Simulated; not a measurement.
# O8Hg2W2, PBE with spin-orbit coupling: a self-consistent calculation at fixed positions

Program: an electronic-structure code (development build), plane waves with its own PAW datasets. The cell is a known structure type with other elements put in, at an estimated volume. It was generated, and needn't be a real material.

## Input

Lengths are in Å, energies in eV and positions fractional. Keys for the starting density, mixing and convergence are left out.

```yaml
crystal:
  lattice:
    - [0.0, 5.27467, 0.0]
    - [5.27467, 0.0, 0.0]
    - [2.637335, 2.637335, -5.708275]
  atoms:
    - { symbol: O, position: [0.235, 0.345, 0.81] }
    - { symbol: O, position: [0.095, 0.205, 0.31] }
    - { symbol: O, position: [0.955, 0.845, 0.81] }
    - { symbol: O, position: [0.595, 0.485, 0.31] }
    - { symbol: O, position: [0.515, 0.905, 0.69] }
    - { symbol: O, position: [0.655, 0.045, 0.19] }
    - { symbol: O, position: [0.795, 0.405, 0.69] }
    - { symbol: O, position: [0.155, 0.765, 0.19] }
    - { symbol: Hg, position: [0.5, 0.5, 0.0] }
    - { symbol: Hg, position: [0.25, 0.75, 0.5] }
    - { symbol: W, position: [0.0, 0.0, 0.0] }
    - { symbol: W, position: [0.75, 0.25, 0.5] }
kpoints:
  mp_grid: { grid: [4, 4, 3], shift: [0.0, 0.0, 0.5] }
magnetization:
  noncollinear: true
  spin_orbit: true
scf:
  occupations: { method: fermi_dirac, width: 0.0763 }
hamiltonian:
  pseudopotentials: { kind: paw_fr }
  xc: pbe
basis:
  ecutwfc: 420
```

## Result

- Free energy: -53063.6566 eV per cell, -4421.9714 eV per atom (its zero depends on the PAW datasets)
- Energy extrapolated to zero smearing: -53063.6566 eV per cell
- Valence electrons: 116
- k-points at the start of the run: 26
- Spin: spinor wavefunctions, with every site's spin moment under 0.01 μB

Electrons near each atom are the smooth valence density's integral over a sphere (radii in Å: O 0.95, Hg 1.40, W 1.40). The spheres may overlap, only waves up to 11 Å⁻¹ are summed, and the values aren't ionic charges.

| Atom | Electrons |
|---|---|
| O 1 | 5.68 |
| O 2 | 5.68 |
| O 3 | 5.68 |
| O 4 | 5.68 |
| O 5 | 5.68 |
| O 6 | 5.68 |
| O 7 | 5.68 |
| O 8 | 5.68 |
| Hg 9 | 18.37 |
| Hg 10 | 18.37 |
| W 11 | 13.26 |
| W 12 | 13.26 |

Long-wave Fourier components of the smooth valence density, as its integral over the cell times exp(-iG·r), in electrons:

| h k l | d, Å | Re | Im |
|---|---|---|---|
| 0 1 0 | 4.788 | -4.16 | 4.16 |
| 0 1 1 | 4.788 | -4.16 | -4.16 |
| 1 0 0 | 4.788 | -4.16 | -4.16 |
| 1 0 1 | 4.788 | -4.16 | 4.16 |
| 1 1 0 | 3.122 | 40.5 | 0.00 |
| 1 1 2 | 3.122 | 40.5 | 0.00 |
| 1 -1 1 | 3.122 | 40.5 | 0.00 |
| 1 -1 -1 | 3.122 | 40.5 | 0.00 |
| 0 1 2 | 3.086 | -1.03 | 1.03 |
| 0 1 -1 | 3.086 | -1.03 | -1.03 |
| 1 0 2 | 3.086 | -1.03 | -1.03 |
| 1 0 -1 | 3.086 | -1.03 | 1.03 |
| 0 0 2 | 2.854 | 12.3 | 0.00 |
| 0 2 1 | 2.637 | 15.3 | 0.00 |

This state isn't known to be the ground state.
